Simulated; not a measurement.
# As2Cs2Ag2, PBE: a self-consistent calculation at fixed positions

Program: an electronic-structure code (development build), plane waves with its own PAW datasets. The cell is a known structure type with other elements put in, then strained and with its atoms displaced. It was generated, and needn't be a real material.

## Input

Lengths are in Å, energies in eV and positions fractional. Keys for the starting density, mixing and convergence are left out.

```yaml
crystal:
  lattice:
    - [4.633819, -0.01022, 0.062885]
    - [-0.01022, 4.419263, -0.206935]
    - [0.128371, -0.422427, 8.79533]
  atoms:
    - { symbol: As, position: [0.004679, 0.556501, 0.151695] }
    - { symbol: As, position: [0.529475, 0.971791, 0.851779] }
    - { symbol: Cs, position: [0.973014, 0.517322, 0.681445] }
    - { symbol: Cs, position: [0.505354, 0.008579, 0.344442] }
    - { symbol: Ag, position: [0.989535, 0.012181, 0.989146] }
    - { symbol: Ag, position: [0.478914, 0.546729, 0.004655] }
kpoints:
  mp_grid: { grid: [4, 4, 2], shift: [0.5, 0.0, 0.0] }
magnetization:
  spin_polarized: false
scf:
  occupations: { method: fermi_dirac }
  lower_state_search: "off"
hamiltonian:
  pseudopotentials: { kind: paw }
  xc: pbe
basis:
  ecutwfc: 420
```

## Result

- Free energy: -36235.2371 eV per cell, -6039.2062 eV per atom (its zero depends on the PAW datasets)
- Energy extrapolated to zero smearing: -36235.1807 eV per cell
- Valence electrons: 86
- k-points at the start of the run: 16
- Spin: not polarised

Electrons near each atom are the smooth valence density's integral over a sphere (radii in Å: As 1.40, Cs 1.40, Ag 1.40). The spheres may overlap, only waves up to 11 Å⁻¹ are summed, and the values aren't ionic charges.

| Atom | Electrons |
|---|---|
| As 1 | 14.05 |
| As 2 | 14.16 |
| Cs 3 | 6.73 |
| Cs 4 | 6.70 |
| Ag 5 | 18.18 |
| Ag 6 | 18.19 |

Long-wave Fourier components of the smooth valence density, as its integral over the cell times exp(-iG·r), in electrons:

| h k l | d, Å | Re | Im |
|---|---|---|---|
| 0 0 1 | 8.764 | 45.3 | 1.14 |
| 1 0 0 | 4.632 | 0.26 | 1.99 |
| 0 1 0 | 4.404 | 1.21 | 10.0 |
| 0 0 2 | 4.382 | 17.6 | 2.24 |
| 1 0 1 | 4.143 | -2.10 | -9.79 |
| 0 1 -1 | 4.094 | -0.80 | -4.93 |
| 1 0 -1 | 4.049 | 3.42 | 9.20 |
| 0 1 1 | 3.794 | 1.66 | 18.3 |
| 0 1 -2 | 3.264 | -0.86 | -26.9 |
| 1 0 2 | 3.228 | -3.45 | -24.7 |
| 1 -1 0 | 3.196 | -1.35 | 6.71 |
| 1 1 0 | 3.188 | -0.76 | 1.86 |
| 1 0 -2 | 3.140 | 0.67 | 20.7 |
| 1 -1 1 | 3.091 | 11.4 | 8.45 |

This state isn't known to be the ground state.
